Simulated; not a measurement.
# Au7, r2SCAN: a self-consistent calculation at fixed positions

Program: an electronic-structure code (development build), plane waves with its own PAW datasets. The cell is a slab in vacuum. It was generated, and needn't be a real material.

## Input

Lengths are in Å, energies in eV and positions fractional. Keys for the starting density, mixing and convergence are left out.

```yaml
crystal:
  lattice:
    - [2.847773, 0.0, 0.0]
    - [1.441866, -2.501933, 0.0]
    - [0.0, 0.0, 30.97150627]
  atoms:
    - { symbol: Au, position: [0.179473, 0.183459, 0.27444581] }
    - { symbol: Au, position: [0.529674, 0.486288, 0.34916009] }
    - { symbol: Au, position: [0.862773, 0.828006, 0.42676688] }
    - { symbol: Au, position: [0.18319, 0.149184, 0.50006559] }
    - { symbol: Au, position: [0.538708, 0.498313, 0.57607372] }
    - { symbol: Au, position: [0.890942, 0.80238, 0.64900532] }
    - { symbol: Au, position: [0.245272, 0.111214, 0.7255542] }
kpoints:
  mp_grid: { grid: [7, 7, 1], shift: [0.5, 0.0, 0.0] }
magnetization:
  spin_polarized: false
scf:
  occupations: { method: fermi_dirac, width: 0.0853 }
  lower_state_search: "off"
hamiltonian:
  pseudopotentials: { kind: paw }
  xc: r2scan
efield:
  axis: 3
  dipole_correction: true
basis:
  ecutwfc: 500
```

## Result

- Free energy: -92143.5509 eV per cell, -13163.3644 eV per atom (its zero depends on the PAW datasets)
- Energy extrapolated to zero smearing: -92143.5245 eV per cell
- Valence electrons: 133
- k-points at the start of the run: 25
- Spin: not polarised

Electrons near each atom are the smooth valence density's integral over a sphere (radii in Å: Au 1.40). The spheres may overlap, only waves up to 11 Å⁻¹ are summed, and the values aren't ionic charges.

| Atom | Electrons |
|---|---|
| Au 1 | 17.83 |
| Au 2 | 17.92 |
| Au 3 | 17.94 |
| Au 4 | 17.96 |
| Au 5 | 17.96 |
| Au 6 | 17.95 |
| Au 7 | 17.81 |

Long-wave Fourier components of the smooth valence density, as its integral over the cell times exp(-iG·r), in electrons:

| h k l | d, Å | Re | Im |
|---|---|---|---|
| 0 0 1 | 30.971 | -80.6 | 0.18 |
| 0 0 2 | 15.486 | -6.33 | -0.54 |
| 0 0 3 | 10.324 | 26.6 | 0.78 |
| 0 0 4 | 7.743 | 7.25 | -0.31 |
| 0 0 5 | 6.194 | -16.6 | -1.01 |
| 0 0 6 | 5.162 | -7.76 | 2.46 |
| 0 0 7 | 4.425 | 12.5 | -2.97 |
| 0 0 8 | 3.871 | 9.26 | 2.01 |
| 0 0 9 | 3.441 | -11.2 | -0.15 |
| 0 0 10 | 3.097 | -13.3 | -1.40 |
| 0 0 11 | 2.816 | 14.5 | 1.82 |
| 0 0 12 | 2.581 | 26.6 | -1.34 |
| 0 1 0 | 2.502 | 5.46 | -6.13 |
| 0 1 1 | 2.494 | -6.00 | 4.94 |

This state isn't known to be the ground state.
